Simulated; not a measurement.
# Er2Te6, PBE: a self-consistent calculation at fixed positions

Program: an electronic-structure code (development build), plane waves with its own PAW datasets. The cell matches entry 4110940 of the Crystallography Open Database, at 0.991 times its volume per atom.

## Input

Lengths are in Å, energies in eV and positions fractional. Keys for the starting density, mixing and convergence are left out.

```yaml
crystal:
  lattice:
    - [2.13200258, 12.59851424, 0.0]
    - [2.13200258, -12.59851424, 0.0]
    - [0.0, 0.0, -4.26550052]
  atoms:
    - { symbol: Er, position: [0.3298, 0.6702, 0.25], spin: 3.0 }
    - { symbol: Er, position: [0.6702, 0.3298, 0.75], spin: -3.0 }
    - { symbol: Te, position: [0.20566, 0.79434, 0.25] }
    - { symbol: Te, position: [0.79434, 0.20566, 0.75] }
    - { symbol: Te, position: [0.92803, 0.07197, 0.25] }
    - { symbol: Te, position: [0.07197, 0.92803, 0.75] }
    - { symbol: Te, position: [0.42816, 0.57184, 0.75] }
    - { symbol: Te, position: [0.57184, 0.42816, 0.25] }
kpoints:
  mp_grid: { grid: [4, 4, 4], shift: [0.5, 0.5, 0.5] }
magnetization:
  spin_polarized: true
scf:
  occupations: { method: fermi_dirac }
hamiltonian:
  pseudopotentials: { kind: paw }
  xc: pbe
basis:
  ecutwfc: 420
```

## Result

- Free energy: -66060.8678 eV per cell, -8257.6085 eV per atom (its zero depends on the PAW datasets)
- Energy extrapolated to zero smearing: -66060.7330 eV per cell
- Valence electrons: 140
- k-points at the start of the run: 32 (the crystal's symmetry wasn't imposed)
- Spin: collinear
- Total spin moment of the cell: about 0.0 μB

Electrons near each atom are the smooth valence density's integral over a sphere (radii in Å: Er 1.40, Te 1.40). The spheres may overlap, only waves up to 11 Å⁻¹ are summed, and the values aren't ionic charges. The spin moments are the program's own, from other spheres that don't overlap.

| Atom | Electrons | Spin moment, μB |
|---|---|---|
| Er 1 | 19.88 | 2.60 |
| Er 2 | 19.88 | -2.60 |
| Te 3 | 14.20 | -0.01 |
| Te 4 | 14.20 | 0.01 |
| Te 5 | 14.07 | 0.00 |
| Te 6 | 14.07 | 0.00 |
| Te 7 | 14.07 | 0.00 |
| Te 8 | 14.07 | 0.00 |

Long-wave Fourier components of the smooth valence density, as its integral over the cell times exp(-iG·r), in electrons:

| h k l | d, Å | Re | Im |
|---|---|---|---|
| 1 -1 0 | 12.598 | -11.0 | 0.00 |
| 2 -2 0 | 6.299 | -17.1 | 0.00 |
| 0 1 0 | 4.204 | -9.97 | 0.00 |
| 1 0 0 | 4.204 | -9.97 | 0.00 |
| 3 -3 0 | 4.199 | -6.22 | 0.00 |
| 1 -1 1 | 4.040 | 16.2 | 0.00 |
| 1 -1 -1 | 4.040 | -16.2 | 0.00 |
| 1 -2 0 | 3.802 | 16.1 | 0.00 |
| 2 -1 0 | 3.802 | 16.1 | 0.00 |
| 2 -2 1 | 3.532 | -9.56 | 0.00 |
| 2 -2 -1 | 3.532 | 9.56 | 0.00 |
| 2 -3 0 | 3.255 | 1.84 | 0.00 |
| 3 -2 0 | 3.255 | 1.84 | 0.00 |
| 4 -4 0 | 3.150 | -65.5 | 0.00 |

This state isn't known to be the ground state. An open f shell has many self-consistent states, and a run often ends in a higher one.
